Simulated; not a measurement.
# Bi4Nd2Fe2, r2SCAN: a self-consistent calculation at fixed positions

Program: an electronic-structure code (development build), plane waves with its own PAW datasets. The cell is disordered. It was generated, and needn't be a real material.

## Input

Lengths are in Å, energies in eV and positions fractional. Keys for the starting density, mixing and convergence are left out.

```yaml
crystal:
  lattice:
    - [6.23824, 0.218829, 0.286483]
    - [-0.373962, 5.296873, 1.232683]
    - [1.223287, -0.277471, 6.396832]
  atoms:
    - { symbol: Bi, position: [0.648252, 0.813113, 0.032024] }
    - { symbol: Bi, position: [0.517929, 0.96832, 0.530554] }
    - { symbol: Nd, position: [0.156011, 0.973548, 0.135621] }
    - { symbol: Nd, position: [0.791067, 0.495398, 0.431595] }
    - { symbol: Bi, position: [0.045452, 0.794614, 0.710427] }
    - { symbol: Bi, position: [0.272607, 0.409797, 0.512043] }
    - { symbol: Fe, position: [0.549435, 0.306447, 0.128913] }
    - { symbol: Fe, position: [0.903137, 0.244391, 0.835279] }
kpoints:
  mp_grid: { grid: [3, 4, 3], shift: [0.5, 0.0, 0.0] }
magnetization:
  spin_polarized: false
scf:
  occupations: { method: cold, width: 0.0113 }
hamiltonian:
  pseudopotentials: { kind: paw }
  xc: r2scan
basis:
  ecutwfc: 500
```

## Result

- Free energy: -73295.8534 eV per cell, -9161.9817 eV per atom (its zero depends on the PAW datasets)
- Energy extrapolated to zero smearing: -73295.8531 eV per cell
- Valence electrons: 120
- k-points at the start of the run: 19
- Spin: not polarised

Electrons near each atom are the smooth valence density's integral over a sphere (radii in Å: Bi 1.40, Nd 1.40, Fe 1.40). The spheres may overlap, only waves up to 11 Å⁻¹ are summed, and the values aren't ionic charges.

| Atom | Electrons |
|---|---|
| Bi 1 | 13.01 |
| Bi 2 | 12.98 |
| Nd 3 | 11.54 |
| Nd 4 | 11.64 |
| Bi 5 | 13.04 |
| Bi 6 | 13.03 |
| Fe 7 | 15.44 |
| Fe 8 | 15.49 |

Long-wave Fourier components of the smooth valence density, as its integral over the cell times exp(-iG·r), in electrons:

| h k l | d, Å | Re | Im |
|---|---|---|---|
| 0 0 1 | 6.241 | -0.97 | 1.84 |
| 1 0 0 | 6.067 | -2.55 | 9.97 |
| 0 1 0 | 5.363 | 4.93 | -7.78 |
| 1 0 1 | 4.984 | 1.09 | 36.7 |
| 0 1 1 | 4.481 | 9.36 | 0.72 |
| 1 -1 0 | 4.155 | -3.36 | -9.32 |
| 1 0 -1 | 3.909 | 1.52 | -10.7 |
| 1 1 0 | 3.893 | 1.36 | -0.41 |
| 1 1 1 | 3.823 | 17.2 | -5.09 |
| 0 1 -1 | 3.751 | 15.9 | -7.88 |
| 1 -1 1 | 3.500 | -8.87 | -10.7 |
| 1 -1 -1 | 3.419 | 24.9 | 8.95 |
| 0 0 2 | 3.121 | 13.6 | -14.5 |
| 1 0 2 | 3.091 | -35.4 | 21.1 |

This state isn't known to be the ground state.
